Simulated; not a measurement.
# Rb3Cl6Sc, r2SCAN: a self-consistent calculation at fixed positions

Program: an electronic-structure code (development build), plane waves with its own PAW datasets. The cell is strained, with displaced atoms. It was generated, and needn't be a real material.

## Input

Lengths are in Å, energies in eV and positions fractional. Keys for the starting density, mixing and convergence are left out.

```yaml
crystal:
  lattice:
    - [0.001347, 5.356327, 5.365972]
    - [5.335167, 0.013576, 5.353743]
    - [5.334343, 5.343274, 0.014399]
  atoms:
    - { symbol: Rb, position: [0.249813, 0.247458, 0.227649] }
    - { symbol: Rb, position: [0.716766, 0.724434, 0.7929] }
    - { symbol: Rb, position: [0.501237, 0.499752, 0.498276] }
    - { symbol: Cl, position: [0.25442, 0.786744, 0.750918] }
    - { symbol: Cl, position: [0.762413, 0.232411, 0.753992] }
    - { symbol: Cl, position: [0.781195, 0.251553, 0.23075] }
    - { symbol: Cl, position: [0.231478, 0.764775, 0.222905] }
    - { symbol: Cl, position: [0.767632, 0.764166, 0.246827] }
    - { symbol: Cl, position: [0.248011, 0.17379, 0.798085] }
    - { symbol: Sc, position: [0.00985, 0.001351, 0.989841] }
kpoints:
  mp_grid: { grid: [3, 3, 3], shift: [0.0, 0.5, 0.5] }
magnetization:
  spin_polarized: false
scf:
  occupations: { method: gaussian, width: 0.0106 }
  lower_state_search: "off"
hamiltonian:
  pseudopotentials: { kind: paw }
  xc: r2scan
basis:
  ecutwfc: 500
```

## Result

- Free energy: -18498.0114 eV per cell, -1849.8011 eV per atom (its zero depends on the PAW datasets)
- Energy extrapolated to zero smearing: -18498.0114 eV per cell
- Valence electrons: 80
- k-points at the start of the run: 14
- Spin: not polarised

Electrons near each atom are the smooth valence density's integral over a sphere (radii in Å: Rb 1.40, Cl 1.28, Sc 1.40). The spheres may overlap, only waves up to 11 Å⁻¹ are summed, and the values aren't ionic charges.

| Atom | Electrons |
|---|---|
| Rb 1 | 7.42 |
| Rb 2 | 7.43 |
| Rb 3 | 7.60 |
| Cl 4 | 6.29 |
| Cl 5 | 6.26 |
| Cl 6 | 6.27 |
| Cl 7 | 6.29 |
| Cl 8 | 6.26 |
| Cl 9 | 6.35 |
| Sc 10 | 9.68 |

Long-wave Fourier components of the smooth valence density, as its integral over the cell times exp(-iG·r), in electrons:

| h k l | d, Å | Re | Im |
|---|---|---|---|
| 1 1 1 | 6.181 | 5.96 | -0.18 |
| 1 0 0 | 6.179 | 3.40 | -0.71 |
| 0 1 0 | 6.160 | 6.81 | 0.37 |
| 0 0 1 | 6.159 | 8.68 | 0.10 |
| 1 1 0 | 5.353 | 14.6 | -7.12 |
| 1 0 1 | 5.343 | 13.7 | -4.35 |
| 0 1 1 | 5.334 | 13.8 | 2.52 |
| 2 1 1 | 3.791 | 13.8 | -1.39 |
| 1 2 1 | 3.779 | 15.4 | 4.24 |
| 1 0 -1 | 3.777 | 13.8 | 0.90 |
| 1 1 2 | 3.775 | 14.0 | -0.59 |
| 1 -1 0 | 3.775 | 13.8 | -2.61 |
| 0 1 -1 | 3.772 | 14.9 | -2.83 |
| 2 2 1 | 3.231 | -1.77 | -1.86 |

This state isn't known to be the ground state.
